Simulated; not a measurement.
# V2O2, PBE +U: a self-consistent calculation at fixed positions

Program: an electronic-structure code (development build), plane waves with its own PAW datasets. The cell is a known structure type with other elements put in, at an estimated volume. It was generated, and needn't be a real material.

## Input

Lengths are in Å, energies in eV and positions fractional. Keys for the starting density, mixing and convergence are left out.

```yaml
crystal:
  lattice:
    - [4.35924948, 2.17962474, 2.17962474]
    - [2.17962474, 4.35924948, 2.17962474]
    - [2.17962474, 2.17962474, 4.35924948]
  atoms:
    - { symbol: V, position: [0.0, 0.0, 0.0], spin: 3.0 }
    - { symbol: V, position: [0.5, 0.5, 0.5], spin: -3.0 }
    - { symbol: O, position: [0.25, 0.25, 0.25] }
    - { symbol: O, position: [0.75, 0.75, 0.75] }
kpoints:
  mp_grid: { grid: [7, 7, 7], shift: [0.5, 0.5, 0.5] }
magnetization:
  spin_polarized: true
scf:
  occupations: { method: fermi_dirac, width: 0.0421 }
hamiltonian:
  pseudopotentials: { kind: paw }
  xc: pbe
  hubbard:
    projectors: all-electron-ortho-atomic
    sites: [{ species: V, l: d, u_eff: 6.98 }]
basis:
  ecutwfc: 420
```

## Result

- Free energy: -6956.2599 eV per cell, -1739.0650 eV per atom (its zero depends on the PAW datasets)
- Energy extrapolated to zero smearing: -6956.2599 eV per cell
- Valence electrons: 38
- k-points at the start of the run: 44
- Spin: collinear
- Total spin moment of the cell: about 0.0 μB

Electrons near each atom are the smooth valence density's integral over a sphere (radii in Å: V 1.40, O 0.95). The spheres may overlap, only waves up to 11 Å⁻¹ are summed, and the values aren't ionic charges. The spin moments are the program's own, from other spheres that don't overlap.

| Atom | Electrons | Spin moment, μB |
|---|---|---|
| V 1 | 12.25 | 2.32 |
| V 2 | 12.25 | -2.32 |
| O 3 | 5.80 | 0.00 |
| O 4 | 5.80 | 0.00 |

Long-wave Fourier components of the smooth valence density, as its integral over the cell times exp(-iG·r), in electrons:

| h k l | d, Å | Re | Im |
|---|---|---|---|
| 2 2 2 | 2.517 | 6.74 | 0.00 |
| 0 1 1 | 2.517 | 6.73 | 0.00 |
| 1 0 1 | 2.517 | 6.73 | 0.00 |
| 1 1 0 | 2.517 | 6.73 | 0.00 |
| 1 1 2 | 2.180 | 19.6 | 0.00 |
| 1 2 1 | 2.180 | 19.6 | 0.00 |
| 2 1 1 | 2.180 | 19.6 | 0.00 |
| 0 1 -1 | 1.541 | 11.9 | 0.00 |
| 1 0 -1 | 1.541 | 11.9 | 0.00 |
| 1 -1 0 | 1.541 | 11.9 | 0.00 |
| 2 3 3 | 1.541 | 11.9 | 0.00 |
| 3 2 3 | 1.541 | 11.9 | 0.00 |
| 3 3 2 | 1.541 | 11.9 | 0.00 |
| 1 2 3 | 1.314 | 3.15 | 0.00 |

This state isn't known to be the ground state.
